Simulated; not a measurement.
# Bi4Se4Te2, r2SCAN: a self-consistent calculation at fixed positions

Program: an electronic-structure code (development build), plane waves with its own PAW datasets. The cell is strained, with displaced atoms. It was generated, and needn't be a real material.

## Input

Lengths are in Å, energies in eV and positions fractional. Keys for the starting density, mixing and convergence are left out.

```yaml
crystal:
  lattice:
    - [6.526939, 3.826118, 0.250728]
    - [-2.095943, 3.688068, -0.084035]
    - [-1.747159, 1.205425, 9.289537]
  atoms:
    - { symbol: Bi, position: [0.191738, 0.438726, 0.163217] }
    - { symbol: Bi, position: [0.669557, 0.952893, 0.194021] }
    - { symbol: Bi, position: [0.280976, 0.105491, 0.791641] }
    - { symbol: Bi, position: [0.841185, 0.626563, 0.810022] }
    - { symbol: Se, position: [0.110787, 0.714653, 0.596844] }
    - { symbol: Se, position: [0.626854, 0.140643, 0.639594] }
    - { symbol: Se, position: [0.38524, 0.81425, 0.399522] }
    - { symbol: Se, position: [0.876546, 0.32409, 0.341391] }
    - { symbol: Te, position: [0.999636, 0.872742, 0.991777] }
    - { symbol: Te, position: [0.480161, 0.591665, 0.999717] }
kpoints:
  mp_grid: { grid: [3, 4, 2], shift: [0.0, 0.5, 0.5] }
magnetization:
  spin_polarized: false
scf:
  occupations: { method: fermi_dirac, width: 0.0602 }
  lower_state_search: "off"
hamiltonian:
  pseudopotentials: { kind: paw }
  xc: r2scan
basis:
  ecutwfc: 500
```

## Result

- Free energy: -85544.5384 eV per cell, -8554.4538 eV per atom (its zero depends on the PAW datasets)
- Energy extrapolated to zero smearing: -85544.5375 eV per cell
- Valence electrons: 156
- k-points at the start of the run: 12
- Spin: not polarised

Electrons near each atom are the smooth valence density's integral over a sphere (radii in Å: Bi 1.40, Se 1.40, Te 1.40). The spheres may overlap, only waves up to 11 Å⁻¹ are summed, and the values aren't ionic charges.

| Atom | Electrons |
|---|---|
| Bi 1 | 12.84 |
| Bi 2 | 12.70 |
| Bi 3 | 12.66 |
| Bi 4 | 12.91 |
| Se 5 | 14.81 |
| Se 6 | 14.79 |
| Se 7 | 14.74 |
| Se 8 | 14.88 |
| Te 9 | 14.52 |
| Te 10 | 14.25 |

Long-wave Fourier components of the smooth valence density, as its integral over the cell times exp(-iG·r), in electrons:

| h k l | d, Å | Re | Im |
|---|---|---|---|
| 0 0 1 | 9.351 | 7.36 | 0.80 |
| 1 0 0 | 7.553 | 3.44 | -2.64 |
| 1 0 -1 | 6.073 | 0.19 | -2.86 |
| 1 0 1 | 5.697 | 5.05 | 2.57 |
| 0 0 2 | 4.676 | -5.52 | -3.22 |
| 0 1 0 | 4.171 | 4.06 | 17.9 |
| 0 1 1 | 4.098 | -11.5 | 14.6 |
| 1 0 -2 | 4.097 | 0.44 | -14.8 |
| 1 0 2 | 3.864 | -4.05 | -9.31 |
| 2 0 0 | 3.777 | 0.52 | 0.75 |
| 1 1 0 | 3.690 | 2.29 | 8.21 |
| 1 -1 0 | 3.614 | -23.6 | 1.01 |
| 1 -1 -1 | 3.609 | 2.90 | -7.20 |
| 1 1 1 | 3.595 | -16.6 | 1.30 |

This state isn't known to be the ground state.
